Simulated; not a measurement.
# O10Sr2CsTa3, PBE: a self-consistent calculation at fixed positions

Program: an electronic-structure code (development build), plane waves with its own PAW datasets. The cell matches entry 1526809 of the Crystallography Open Database, at 1.000 times its volume per atom.

## Input

Lengths are in Å, energies in eV and positions fractional. Keys for the starting density, mixing and convergence are left out.

```yaml
crystal:
  lattice:
    - [3.899, 0.0, 0.0]
    - [0.0, 3.899, 0.0]
    - [0.0, 0.0, 15.5359]
  atoms:
    - { symbol: O, position: [0.0, 0.5, 0.257] }
    - { symbol: O, position: [0.5, 0.0, 0.257] }
    - { symbol: O, position: [0.0, 0.5, 0.743] }
    - { symbol: O, position: [0.5, 0.0, 0.743] }
    - { symbol: Sr, position: [0.5, 0.5, 0.1442] }
    - { symbol: Sr, position: [0.5, 0.5, 0.8558] }
    - { symbol: O, position: [0.0, 0.0, 0.396] }
    - { symbol: O, position: [0.0, 0.0, 0.604] }
    - { symbol: Cs, position: [0.5, 0.5, 0.5] }
    - { symbol: Ta, position: [0.0, 0.0, 0.2832] }
    - { symbol: Ta, position: [0.0, 0.0, 0.7168] }
    - { symbol: O, position: [0.0, 0.0, 0.128] }
    - { symbol: O, position: [0.0, 0.0, 0.872] }
    - { symbol: O, position: [0.0, 0.5, 0.0] }
    - { symbol: O, position: [0.5, 0.0, 0.0] }
    - { symbol: Ta, position: [0.0, 0.0, 0.0] }
kpoints:
  mp_grid: { grid: [5, 5, 2], shift: [0.0, 0.0, 0.5] }
magnetization:
  spin_polarized: false
scf:
  occupations: { method: gaussian, width: 0.0138 }
  lower_state_search: "off"
hamiltonian:
  pseudopotentials: { kind: paw }
  xc: pbe
basis:
  ecutwfc: 420
```

## Result

- Free energy: -48252.1295 eV per cell, -3015.7581 eV per atom (its zero depends on the PAW datasets)
- Energy extrapolated to zero smearing: -48252.1295 eV per cell
- Valence electrons: 128
- k-points at the start of the run: 6
- Spin: not polarised

Electrons near each atom are the smooth valence density's integral over a sphere (radii in Å: O 0.95, Sr 1.40, Cs 1.40, Ta 1.40). The spheres may overlap, only waves up to 11 Å⁻¹ are summed, and the values aren't ionic charges.

| Atom | Electrons |
|---|---|
| O 1 | 5.81 |
| O 2 | 5.81 |
| O 3 | 5.81 |
| O 4 | 5.81 |
| Sr 5 | 8.06 |
| Sr 6 | 8.06 |
| O 7 | 5.77 |
| O 8 | 5.77 |
| Cs 9 | 6.70 |
| Ta 10 | 12.18 |
| Ta 11 | 12.18 |
| O 12 | 5.72 |
| O 13 | 5.72 |
| O 14 | 5.84 |
| O 15 | 5.84 |
| Ta 16 | 12.15 |

Long-wave Fourier components of the smooth valence density, as its integral over the cell times exp(-iG·r), in electrons:

| h k l | d, Å | Re | Im |
|---|---|---|---|
| 0 0 1 | 15.536 | 20.3 | 0.00 |
| 0 0 2 | 7.768 | -15.1 | 0.00 |
| 0 0 3 | 5.179 | 11.8 | 0.00 |
| 0 1 0 | 3.899 | 28.7 | 0.00 |
| 1 0 0 | 3.899 | 28.7 | 0.00 |
| 0 0 4 | 3.884 | 24.3 | 0.00 |
| 0 1 1 | 3.782 | 0.79 | 0.00 |
| 0 1 -1 | 3.782 | 0.79 | 0.00 |
| 1 0 1 | 3.782 | 0.79 | 0.00 |
| 1 0 -1 | 3.782 | 0.79 | 0.00 |
| 0 1 2 | 3.485 | -5.21 | 0.00 |
| 0 1 -2 | 3.485 | -5.21 | 0.00 |
| 1 0 2 | 3.485 | -5.21 | 0.00 |
| 1 0 -2 | 3.485 | -5.21 | 0.00 |

This state isn't known to be the ground state.
